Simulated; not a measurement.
# Fe9Co3, r2SCAN: a self-consistent calculation at fixed positions

Program: an electronic-structure code (development build), plane waves with its own PAW datasets. The cell is a known structure type with other elements put in, at an estimated volume. It was generated, and needn't be a real material.

## Input

Lengths are in Å, energies in eV and positions fractional. Keys for the starting density, mixing and convergence are left out.

```yaml
crystal:
  lattice:
    - [4.651646, 0.0, 0.0]
    - [-2.325823, 4.028444, 0.0]
    - [-2.325823, 1.342815, 7.409863]
  atoms:
    - { symbol: Fe, position: [0.6659, 0.3341, 0.9977] }
    - { symbol: Fe, position: [0.3341, 0.6659, 0.0023] }
    - { symbol: Fe, position: [0.5837, 0.4163, 0.2442] }
    - { symbol: Fe, position: [0.5837, 0.9232, 0.2442] }
    - { symbol: Fe, position: [0.0768, 0.4163, 0.2442] }
    - { symbol: Fe, position: [0.4163, 0.5837, 0.7558] }
    - { symbol: Fe, position: [0.9232, 0.5837, 0.7558] }
    - { symbol: Fe, position: [0.4163, 0.0768, 0.7558] }
    - { symbol: Co, position: [0.1414, 0.8586, 0.4242] }
    - { symbol: Co, position: [0.8586, 0.1414, 0.5758] }
    - { symbol: Fe, position: [0.5, 0.5, 0.5] }
    - { symbol: Co, position: [0.0, 0.0, 0.0] }
kpoints:
  mp_grid: { grid: [5, 5, 3], shift: [0.0, 0.0, 0.5] }
magnetization:
  spin_polarized: false
scf:
  occupations: { method: fermi_dirac }
  lower_state_search: "off"
hamiltonian:
  pseudopotentials: { kind: paw }
  xc: r2scan
basis:
  ecutwfc: 500
```

## Result

- Free energy: -55753.8314 eV per cell, -4646.1526 eV per atom (its zero depends on the PAW datasets)
- Energy extrapolated to zero smearing: -55753.2923 eV per cell
- Valence electrons: 195
- k-points at the start of the run: 24
- Spin: not polarised

Electrons near each atom are the smooth valence density's integral over a sphere (radii in Å: Fe 1.40, Co 1.39). The spheres may overlap, only waves up to 11 Å⁻¹ are summed, and the values aren't ionic charges.

| Atom | Electrons |
|---|---|
| Fe 1 | 16.55 |
| Fe 2 | 16.55 |
| Fe 3 | 16.38 |
| Fe 4 | 16.38 |
| Fe 5 | 16.38 |
| Fe 6 | 16.38 |
| Fe 7 | 16.38 |
| Fe 8 | 16.38 |
| Co 9 | 16.44 |
| Co 10 | 16.44 |
| Fe 11 | 16.13 |
| Co 12 | 16.32 |

Long-wave Fourier components of the smooth valence density, as its integral over the cell times exp(-iG·r), in electrons:

| h k l | d, Å | Re | Im |
|---|---|---|---|
| 0 0 1 | 7.410 | 5.81 | 0.00 |
| 1 0 0 | 3.964 | -16.2 | 0.00 |
| 0 1 0 | 3.964 | -16.2 | 0.00 |
| 1 -1 -1 | 3.964 | -16.2 | 0.00 |
| 1 0 -1 | 3.787 | -6.18 | 0.00 |
| 0 1 1 | 3.787 | -6.18 | 0.00 |
| 1 -1 0 | 3.787 | -6.18 | 0.00 |
| 0 0 2 | 3.705 | -8.07 | 0.00 |
| 0 1 -1 | 3.262 | 0.84 | 0.00 |
| 1 0 1 | 3.262 | 0.84 | 0.00 |
| 1 -1 -2 | 3.262 | 0.84 | 0.00 |
| 0 1 2 | 2.985 | 1.83 | 0.00 |
| 1 0 -2 | 2.985 | 1.83 | 0.00 |
| 1 -1 1 | 2.985 | 1.83 | 0.00 |

This state isn't known to be the ground state.
